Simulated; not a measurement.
# TeK2Cl6, PBE: a self-consistent calculation at fixed positions

Program: an electronic-structure code (development build), plane waves with its own PAW datasets. The cell is strained, with displaced atoms. It was generated, and needn't be a real material.

## Input

Lengths are in Å, energies in eV and positions fractional. Keys for the starting density, mixing and convergence are left out.

```yaml
crystal:
  lattice:
    - [-0.291991, 7.083361, 0.115168]
    - [7.072256, -0.291991, -0.173049]
    - [3.512498, 3.314248, -4.878933]
  atoms:
    - { symbol: Te, position: [0.053524, 0.006308, 0.957393] }
    - { symbol: K, position: [0.248873, 0.741541, 0.492578] }
    - { symbol: K, position: [0.728611, 0.227703, 0.571466] }
    - { symbol: Cl, position: [0.265239, 0.228207, 0.494235] }
    - { symbol: Cl, position: [0.71437, 0.729862, 0.538713] }
    - { symbol: Cl, position: [0.254306, 0.234505, 0.97329] }
    - { symbol: Cl, position: [0.253978, 0.698905, 0.040327] }
    - { symbol: Cl, position: [0.76867, 0.776965, 0.957407] }
    - { symbol: Cl, position: [0.746651, 0.277544, 0.982653] }
kpoints:
  mp_grid: { grid: [3, 3, 4], shift: [0.0, 0.5, 0.5] }
magnetization:
  spin_polarized: false
scf:
  occupations: { method: fermi_dirac }
  lower_state_search: "off"
hamiltonian:
  pseudopotentials: { kind: paw }
  xc: pbe
basis:
  ecutwfc: 420
```

## Result

- Free energy: -16541.3352 eV per cell, -1837.9261 eV per atom (its zero depends on the PAW datasets)
- Energy extrapolated to zero smearing: -16541.3345 eV per cell
- Valence electrons: 76
- k-points at the start of the run: 18
- Spin: not polarised

Electrons near each atom are the smooth valence density's integral over a sphere (radii in Å: Te 1.40, K 1.40, Cl 1.28). The spheres may overlap, only waves up to 11 Å⁻¹ are summed, and the values aren't ionic charges.

| Atom | Electrons |
|---|---|
| Te 1 | 14.20 |
| K 2 | 7.79 |
| K 3 | 7.81 |
| Cl 4 | 6.31 |
| Cl 5 | 6.17 |
| Cl 6 | 6.41 |
| Cl 7 | 6.16 |
| Cl 8 | 6.25 |
| Cl 9 | 6.15 |

Long-wave Fourier components of the smooth valence density, as its integral over the cell times exp(-iG·r), in electrons:

| h k l | d, Å | Re | Im |
|---|---|---|---|
| 0 1 1 | 5.833 | 14.4 | 2.68 |
| 1 0 0 | 5.790 | 9.99 | -4.10 |
| 1 0 1 | 5.627 | 8.29 | -0.37 |
| 0 1 0 | 5.574 | 12.5 | -0.44 |
| 1 -1 0 | 5.205 | 9.46 | -3.66 |
| 0 0 1 | 4.844 | 9.47 | 8.65 |
| 1 1 1 | 4.798 | 9.79 | -1.03 |
| 1 -1 -1 | 3.652 | 11.3 | -6.26 |
| 2 0 1 | 3.531 | 12.4 | -4.57 |
| 0 2 1 | 3.524 | 13.4 | 1.37 |
| 1 -1 1 | 3.449 | 13.3 | 1.27 |
| 1 1 2 | 3.430 | 12.2 | -3.98 |
| 1 1 0 | 3.388 | 12.3 | -2.01 |
| 1 -2 -1 | 3.146 | 7.46 | -5.28 |

This state isn't known to be the ground state.
